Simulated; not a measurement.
# RbScS2, PBE: a self-consistent calculation at fixed positions

Program: an electronic-structure code (development build), plane waves with its own PAW datasets. The cell is strained, with displaced atoms. It was generated, and needn't be a real material.

## Input

Lengths are in Å, energies in eV and positions fractional. Keys for the starting density, mixing and convergence are left out.

```yaml
crystal:
  lattice:
    - [1.841338, 3.218097, 0.075206]
    - [-1.981937, 3.299271, 0.000481]
    - [0.194214, -2.086286, 7.535015]
  atoms:
    - { symbol: Rb, position: [0.964371, 0.024014, 0.997851] }
    - { symbol: Sc, position: [0.454352, 0.478803, 0.499129] }
    - { symbol: S, position: [0.248291, 0.231552, 0.667076] }
    - { symbol: S, position: [0.749038, 0.740916, 0.311431] }
kpoints:
  mp_grid: { grid: [6, 5, 3], shift: [0.5, 0.0, 0.5] }
magnetization:
  spin_polarized: false
scf:
  occupations: { method: methfessel_paxton, width: 0.0246 }
  lower_state_search: "off"
hamiltonian:
  pseudopotentials: { kind: paw }
  xc: pbe
basis:
  ecutwfc: 420
```

## Result

- Free energy: -7213.6158 eV per cell, -1803.4040 eV per atom (its zero depends on the PAW datasets)
- Energy extrapolated to zero smearing: -7213.6158 eV per cell
- Valence electrons: 32
- k-points at the start of the run: 45
- Spin: not polarised

Electrons near each atom are the smooth valence density's integral over a sphere (radii in Å: Rb 1.40, Sc 1.40, S 1.32). The spheres may overlap, only waves up to 11 Å⁻¹ are summed, and the values aren't ionic charges.

| Atom | Electrons |
|---|---|
| Rb 1 | 7.50 |
| Sc 2 | 9.73 |
| S 3 | 5.51 |
| S 4 | 5.41 |

Long-wave Fourier components of the smooth valence density, as its integral over the cell times exp(-iG·r), in electrons:

| h k l | d, Å | Re | Im |
|---|---|---|---|
| 0 0 1 | 7.554 | -6.83 | -0.30 |
| 0 0 2 | 3.777 | 8.10 | -0.39 |
| 0 1 0 | 3.311 | -1.91 | -1.60 |
| 0 1 -1 | 3.240 | 5.57 | 0.01 |
| 1 0 0 | 3.221 | -1.90 | -0.89 |
| 1 1 -1 | 3.212 | 1.01 | -2.35 |
| 1 1 0 | 3.150 | 4.55 | 2.49 |
| 1 0 -1 | 3.072 | 5.34 | 3.01 |
| 1 0 1 | 2.865 | 14.1 | 3.02 |
| 0 1 1 | 2.861 | 14.3 | 1.00 |
| 1 1 -2 | 2.794 | 12.2 | 2.35 |
| 0 1 -2 | 2.728 | 1.29 | -1.54 |
| 1 1 1 | 2.675 | 0.29 | -1.77 |
| 1 0 -2 | 2.577 | 1.02 | -1.27 |

This state isn't known to be the ground state.
